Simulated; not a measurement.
# Cd4P3K, PBE with spin-orbit coupling: a self-consistent calculation at fixed positions

Program: an electronic-structure code (development build), plane waves with its own PAW datasets. The cell is a known structure type with other elements put in, at an estimated volume. It was generated, and needn't be a real material.

## Input

Lengths are in Å, energies in eV and positions fractional. Keys for the starting density, mixing and convergence are left out.

```yaml
crystal:
  lattice:
    - [2.177463, 3.771471, 0.0]
    - [-2.177463, 3.771471, 0.0]
    - [0.0, -2.514314, 11.658199]
  atoms:
    - { symbol: Cd, position: [0.08918, 0.08918, 0.26754] }
    - { symbol: Cd, position: [0.91082, 0.91082, 0.73246] }
    - { symbol: Cd, position: [0.30141, 0.30141, 0.90423] }
    - { symbol: Cd, position: [0.69859, 0.69859, 0.09577] }
    - { symbol: P, position: [0.22775, 0.22775, 0.68325] }
    - { symbol: P, position: [0.77225, 0.77225, 0.31675] }
    - { symbol: P, position: [0.0, 0.0, 0.0] }
    - { symbol: K, position: [0.5, 0.5, 0.5] }
kpoints:
  mp_grid: { grid: [5, 5, 2], shift: [0.5, 0.5, 0.0] }
magnetization:
  noncollinear: true
  spin_orbit: true
scf:
  occupations: { method: fermi_dirac, width: 0.0347 }
hamiltonian:
  pseudopotentials: { kind: paw_fr }
  xc: pbe
basis:
  ecutwfc: 420
```

## Result

- Free energy: -36835.1240 eV per cell, -4604.3905 eV per atom (its zero depends on the PAW datasets)
- Energy extrapolated to zero smearing: -36835.1240 eV per cell
- Valence electrons: 104
- k-points at the start of the run: 18
- Spin: spinor wavefunctions, with every site's spin moment under 0.01 μB

Electrons near each atom are the smooth valence density's integral over a sphere (radii in Å: Cd 1.40, P 1.39, K 1.40). The spheres may overlap, only waves up to 11 Å⁻¹ are summed, and the values aren't ionic charges.

| Atom | Electrons |
|---|---|
| Cd 1 | 18.80 |
| Cd 2 | 18.80 |
| Cd 3 | 18.73 |
| Cd 4 | 18.73 |
| P 5 | 4.51 |
| P 6 | 4.51 |
| P 7 | 4.42 |
| K 8 | 7.86 |

Long-wave Fourier components of the smooth valence density, as its integral over the cell times exp(-iG·r), in electrons:

| h k l | d, Å | Re | Im |
|---|---|---|---|
| 0 0 1 | 11.658 | 20.0 | 0.00 |
| 0 0 2 | 5.829 | -15.9 | 0.00 |
| 0 0 3 | 3.886 | 4.97 | 0.00 |
| 0 1 0 | 3.750 | 13.6 | 0.00 |
| 1 0 0 | 3.750 | 13.6 | 0.00 |
| 1 1 -1 | 3.750 | 13.6 | 0.00 |
| 0 1 -1 | 3.687 | -7.50 | 0.00 |
| 1 0 -1 | 3.687 | -7.50 | 0.00 |
| 1 1 0 | 3.687 | -7.50 | 0.00 |
| 0 1 1 | 3.463 | 1.97 | 0.00 |
| 1 0 1 | 3.463 | 1.97 | 0.00 |
| 1 1 -2 | 3.463 | 1.96 | 0.00 |
| 0 1 -2 | 3.320 | -56.0 | 0.00 |
| 1 0 -2 | 3.320 | -56.0 | 0.00 |

This state isn't known to be the ground state.
